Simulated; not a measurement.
# Pd4Tb8, PBE: a self-consistent calculation at fixed positions

Program: an electronic-structure code (development build), plane waves with its own PAW datasets. The cell is a known structure type with other elements put in, then strained and with its atoms displaced. It was generated, and needn't be a real material.

## Input

Lengths are in Å, energies in eV and positions fractional. Keys for the starting density, mixing and convergence are left out.

```yaml
crystal:
  lattice:
    - [7.154546, -0.020504, -0.003306]
    - [-0.014216, 4.926064, 0.003817]
    - [-0.004139, 0.006892, 8.849107]
  atoms:
    - { symbol: Pd, position: [0.242276, 0.242785, 0.393023] }
    - { symbol: Pd, position: [0.253998, 0.766038, 0.90899] }
    - { symbol: Pd, position: [0.73763, 0.23129, 0.093555] }
    - { symbol: Pd, position: [0.757505, 0.773909, 0.609502] }
    - { symbol: Tb, position: [0.132681, 0.274989, 0.077149] }
    - { symbol: Tb, position: [0.347729, 0.757156, 0.554252] }
    - { symbol: Tb, position: [0.634637, 0.246289, 0.42261] }
    - { symbol: Tb, position: [0.839514, 0.779104, 0.920884] }
    - { symbol: Tb, position: [0.029874, 0.306589, 0.673165] }
    - { symbol: Tb, position: [0.480568, 0.742942, 0.182416] }
    - { symbol: Tb, position: [0.519632, 0.271987, 0.815862] }
    - { symbol: Tb, position: [0.974836, 0.71332, 0.327274] }
kpoints:
  mp_grid: { grid: [3, 4, 2], shift: [0.5, 0.5, 0.0] }
magnetization:
  spin_polarized: false
scf:
  occupations: { method: fermi_dirac }
  lower_state_search: "off"
hamiltonian:
  pseudopotentials: { kind: paw }
  xc: pbe
basis:
  ecutwfc: 420
```

## Result

- Free energy: -107408.0264 eV per cell, -8950.6689 eV per atom (its zero depends on the PAW datasets)
- Energy extrapolated to zero smearing: -107404.7664 eV per cell
- Valence electrons: 224
- k-points at the start of the run: 12
- Spin: not polarised

Electrons near each atom are the smooth valence density's integral over a sphere (radii in Å: Pd 1.40, Tb 1.40). The spheres may overlap, only waves up to 11 Å⁻¹ are summed, and the values aren't ionic charges.

| Atom | Electrons |
|---|---|
| Pd 1 | 17.35 |
| Pd 2 | 17.25 |
| Pd 3 | 17.32 |
| Pd 4 | 17.29 |
| Tb 5 | 16.94 |
| Tb 6 | 16.96 |
| Tb 7 | 16.95 |
| Tb 8 | 16.96 |
| Tb 9 | 16.86 |
| Tb 10 | 16.87 |
| Tb 11 | 16.85 |
| Tb 12 | 16.87 |

Long-wave Fourier components of the smooth valence density, as its integral over the cell times exp(-iG·r), in electrons:

| h k l | d, Å | Re | Im |
|---|---|---|---|
| 0 0 1 | 8.849 | -1.17 | -2.09 |
| 1 0 0 | 7.154 | -0.95 | 0.11 |
| 1 0 -1 | 5.566 | 8.30 | 2.06 |
| 1 0 1 | 5.561 | 1.71 | 4.63 |
| 0 1 0 | 4.926 | -3.91 | 0.51 |
| 0 0 2 | 4.425 | 17.6 | 2.63 |
| 0 1 1 | 4.307 | -5.52 | -0.25 |
| 0 1 -1 | 4.301 | 10.9 | -1.06 |
| 1 -1 0 | 4.068 | -5.03 | 5.09 |
| 1 1 0 | 4.046 | -7.33 | 5.91 |
| 1 0 -2 | 3.765 | -11.4 | 0.04 |
| 1 0 2 | 3.761 | 12.5 | -5.95 |
| 1 -1 -1 | 3.699 | -5.93 | 1.06 |
| 1 -1 1 | 3.694 | -2.52 | 7.78 |

This state isn't known to be the ground state.
